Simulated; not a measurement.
# Be4Sb2, a composed functional: a self-consistent calculation at fixed positions

Program: an electronic-structure code (development build), plane waves with its own PAW datasets. The cell is a known structure type with other elements put in, at an estimated volume. It was generated, and needn't be a real material.

## Input

Lengths are in Å, energies in eV and positions fractional. Keys for the starting density, mixing and convergence are left out.

```yaml
crystal:
  lattice:
    - [3.707206, 0.0, 0.0]
    - [0.0, 3.707206, 0.0]
    - [0.0, 0.0, 5.656461]
  atoms:
    - { symbol: Be, position: [0.0, 0.0, 0.0] }
    - { symbol: Be, position: [0.5, 0.5, 0.0] }
    - { symbol: Be, position: [0.0, 0.5, 0.27] }
    - { symbol: Be, position: [0.5, 0.0, 0.73] }
    - { symbol: Sb, position: [0.0, 0.5, 0.7] }
    - { symbol: Sb, position: [0.5, 0.0, 0.3] }
kpoints:
  mp_grid: { grid: [3, 3, 2], shift: [0, 0, 0] }
magnetization:
  spin_polarized: false
scf:
  occupations: { method: fermi_dirac, width: 0.0317 }
hamiltonian:
  pseudopotentials: { kind: paw }
  xc: { exchange: pbesol, correlation: pbesol, exx: { coeff: 0.271 } }
basis:
  ecutwfc: 420
```

## Result

The hybrid ran on the mesh above. Its free energy and density were then corrected to a 5×5×3 mesh, by adding the change that a PBEsol run showed between the two meshes.

- Free energy: -13232.1094 eV per cell, -2205.3516 eV per atom (its zero depends on the PAW datasets)
- Valence electrons: 38
- k-points at the start of the run: 6
- Spin: not polarised

Electrons near each atom are the smooth valence density's integral over a sphere (radii in Å: Be 1.31, Sb 1.40). The spheres may overlap, only waves up to 11 Å⁻¹ are summed, and the values aren't ionic charges.

| Atom | Electrons |
|---|---|
| Be 1 | 2.08 |
| Be 2 | 2.08 |
| Be 3 | 2.05 |
| Be 4 | 2.05 |
| Sb 5 | 13.46 |
| Sb 6 | 13.46 |

Long-wave Fourier components of the smooth valence density, as its integral over the cell times exp(-iG·r), in electrons:

| h k l | d, Å | Re | Im |
|---|---|---|---|
| 0 0 1 | 5.657 | -5.32 | 0.00 |
| 0 1 1 | 3.101 | 0.00 | -16.2 |
| 0 1 -1 | 3.101 | 0.00 | 16.2 |
| 1 0 1 | 3.101 | 0.00 | 16.2 |
| 1 0 -1 | 3.101 | 0.00 | -16.2 |
| 0 0 2 | 2.828 | -13.7 | 0.00 |
| 1 1 0 | 2.621 | -15.9 | 0.00 |
| 1 -1 0 | 2.621 | -15.9 | 0.00 |
| 1 1 1 | 2.378 | 4.91 | 0.00 |
| 1 1 -1 | 2.378 | 4.91 | 0.00 |
| 1 -1 1 | 2.378 | 4.91 | 0.00 |
| 1 -1 -1 | 2.378 | 4.91 | 0.00 |
| 0 1 2 | 2.249 | 0.00 | 7.86 |
| 0 1 -2 | 2.249 | 0.00 | -7.86 |

This state isn't known to be the ground state.
